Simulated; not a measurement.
# Ag6Se4Rb2, a composed functional: a self-consistent calculation at fixed positions

Program: an electronic-structure code (development build), plane waves with its own PAW datasets. The cell matches entry 1510035 of the Crystallography Open Database, at 1.001 times its volume per atom.

## Input

Lengths are in Å, energies in eV and positions fractional. Keys for the starting density, mixing and convergence are left out.

```yaml
crystal:
  lattice:
    - [0.0, 4.408017, 0.0]
    - [8.328922, -2.204009, 0.0]
    - [3.590779, 0.0, -8.095418]
  atoms:
    - { symbol: Ag, position: [0.0568, 0.1136, 0.601] }
    - { symbol: Ag, position: [0.9432, 0.8864, 0.399] }
    - { symbol: Se, position: [0.5192, 0.0384, 0.7801] }
    - { symbol: Se, position: [0.4808, 0.9616, 0.2199] }
    - { symbol: Ag, position: [0.5922, 0.1844, 0.3559] }
    - { symbol: Ag, position: [0.4078, 0.8156, 0.6441] }
    - { symbol: Ag, position: [0.6891, 0.3782, 0.5587] }
    - { symbol: Ag, position: [0.3109, 0.6218, 0.4413] }
    - { symbol: Se, position: [0.1993, 0.3986, 0.3029] }
    - { symbol: Se, position: [0.8007, 0.6014, 0.6971] }
    - { symbol: Rb, position: [0.1358, 0.2716, 0.9531] }
    - { symbol: Rb, position: [0.8642, 0.7284, 0.0469] }
kpoints:
  mp_grid: { grid: [4, 3, 3], shift: [0.5, 0.0, 0.5] }
magnetization:
  spin_polarized: false
scf:
  occupations: { method: fermi_dirac, width: 0.061 }
  lower_state_search: "off"
hamiltonian:
  pseudopotentials: { kind: paw }
  xc: { exchange: { slater: 0.3, rpbe: 0.7 }, correlation: lda }
total_charge: -1
basis:
  ecutwfc: 420
```

## Result

- Free energy: -73998.7057 eV per cell, -6166.5588 eV per atom (its zero depends on the PAW datasets)
- Energy extrapolated to zero smearing: -73998.6856 eV per cell
- Valence electrons: 197
- k-points at the start of the run: 18
- Spin: not polarised

Electrons near each atom are the smooth valence density's integral over a sphere (radii in Å: Ag 1.40, Se 1.40, Rb 1.40). The spheres may overlap, only waves up to 11 Å⁻¹ are summed, and the values aren't ionic charges.

| Atom | Electrons |
|---|---|
| Ag 1 | 18.13 |
| Ag 2 | 18.13 |
| Se 3 | 15.15 |
| Se 4 | 15.15 |
| Ag 5 | 18.11 |
| Ag 6 | 18.11 |
| Ag 7 | 18.12 |
| Ag 8 | 18.12 |
| Se 9 | 15.09 |
| Se 10 | 15.09 |
| Rb 11 | 7.50 |
| Rb 12 | 7.50 |

Long-wave Fourier components of the smooth valence density, as its integral over the cell times exp(-iG·r), in electrons:

| h k l | d, Å | Re | Im |
|---|---|---|---|
| 0 0 1 | 8.095 | -73.3 | 0.00 |
| 0 1 0 | 7.614 | 18.4 | 0.00 |
| 0 1 1 | 7.188 | -3.44 | 0.00 |
| 0 1 -1 | 4.679 | 12.6 | 0.00 |
| 0 1 2 | 4.386 | -8.56 | 0.00 |
| 1 0 0 | 4.234 | -18.5 | 0.00 |
| 1 -1 0 | 4.234 | -18.5 | 0.00 |
| 0 2 1 | 4.154 | 23.1 | 0.00 |
| 0 0 2 | 4.048 | -10.8 | 0.00 |
| 1 0 1 | 3.939 | -11.5 | 0.00 |
| 1 -1 -1 | 3.939 | -11.5 | 0.00 |
| 0 2 0 | 3.807 | 4.79 | 0.00 |
| 0 2 2 | 3.594 | -26.2 | 0.00 |
| 1 0 -1 | 3.589 | 16.3 | 0.00 |

This state isn't known to be the ground state.
